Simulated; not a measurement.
# InKCs2F6, BLYP: a self-consistent calculation at fixed positions

Program: an electronic-structure code (development build), plane waves with its own PAW datasets. The cell is a known structure type with other elements put in, then strained and with its atoms displaced. It was generated, and needn't be a real material.

## Input

Lengths are in Å, energies in eV and positions fractional. Keys for the starting density, mixing and convergence are left out.

```yaml
crystal:
  lattice:
    - [-0.038995, 4.515087, 4.566389]
    - [4.534435, -0.014877, 4.542271]
    - [4.505524, 4.462058, 0.014034]
  atoms:
    - { symbol: In, position: [0.972073, 0.983633, 0.009176] }
    - { symbol: K, position: [0.537404, 0.480431, 0.468439] }
    - { symbol: Cs, position: [0.240332, 0.259887, 0.276098] }
    - { symbol: Cs, position: [0.72471, 0.773318, 0.787173] }
    - { symbol: F, position: [0.276429, 0.212939, 0.775659] }
    - { symbol: F, position: [0.787174, 0.784996, 0.243364] }
    - { symbol: F, position: [0.77824, 0.243914, 0.184884] }
    - { symbol: F, position: [0.198644, 0.751554, 0.818651] }
    - { symbol: F, position: [0.227671, 0.796663, 0.20954] }
    - { symbol: F, position: [0.762458, 0.22202, 0.717771] }
kpoints:
  mp_grid: { grid: [4, 4, 4], shift: [0.5, 0.0, 0.5] }
magnetization:
  spin_polarized: false
scf:
  occupations: { method: fermi_dirac }
  lower_state_search: "off"
hamiltonian:
  pseudopotentials: { kind: paw }
  xc: blyp
basis:
  ecutwfc: 420
```

## Result

- Free energy: -23409.3363 eV per cell, -2340.9336 eV per atom (its zero depends on the PAW datasets)
- Energy extrapolated to zero smearing: -23409.3363 eV per cell
- Valence electrons: 82
- k-points at the start of the run: 32
- Spin: not polarised

Electrons near each atom are the smooth valence density's integral over a sphere (radii in Å: In 1.40, K 1.40, Cs 1.40, F 0.96). The spheres may overlap, only waves up to 11 Å⁻¹ are summed, and the values aren't ionic charges.

| Atom | Electrons |
|---|---|
| In 1 | 12.31 |
| K 2 | 8.05 |
| Cs 3 | 6.70 |
| Cs 4 | 6.72 |
| F 5 | 6.68 |
| F 6 | 6.86 |
| F 7 | 6.74 |
| F 8 | 6.75 |
| F 9 | 6.72 |
| F 10 | 6.72 |

Long-wave Fourier components of the smooth valence density, as its integral over the cell times exp(-iG·r), in electrons:

| h k l | d, Å | Re | Im |
|---|---|---|---|
| 1 0 0 | 5.273 | 7.71 | 3.46 |
| 0 1 0 | 5.235 | 9.97 | -0.09 |
| 1 1 1 | 5.212 | 5.80 | 0.95 |
| 0 0 1 | 5.191 | 10.7 | -2.03 |
| 1 1 0 | 4.547 | 18.3 | 4.94 |
| 0 1 1 | 4.539 | 19.4 | 7.14 |
| 1 0 1 | 4.495 | 18.3 | -3.94 |
| 1 -1 0 | 3.218 | 8.88 | -3.80 |
| 1 0 -1 | 3.216 | 10.1 | 0.19 |
| 2 1 1 | 3.211 | 9.39 | 5.67 |
| 1 2 1 | 3.209 | 8.56 | 4.74 |
| 0 1 -1 | 3.184 | 8.90 | 4.13 |
| 1 1 2 | 3.170 | 10.2 | -8.63 |
| 2 1 0 | 2.751 | 3.93 | 6.65 |

This state isn't known to be the ground state.
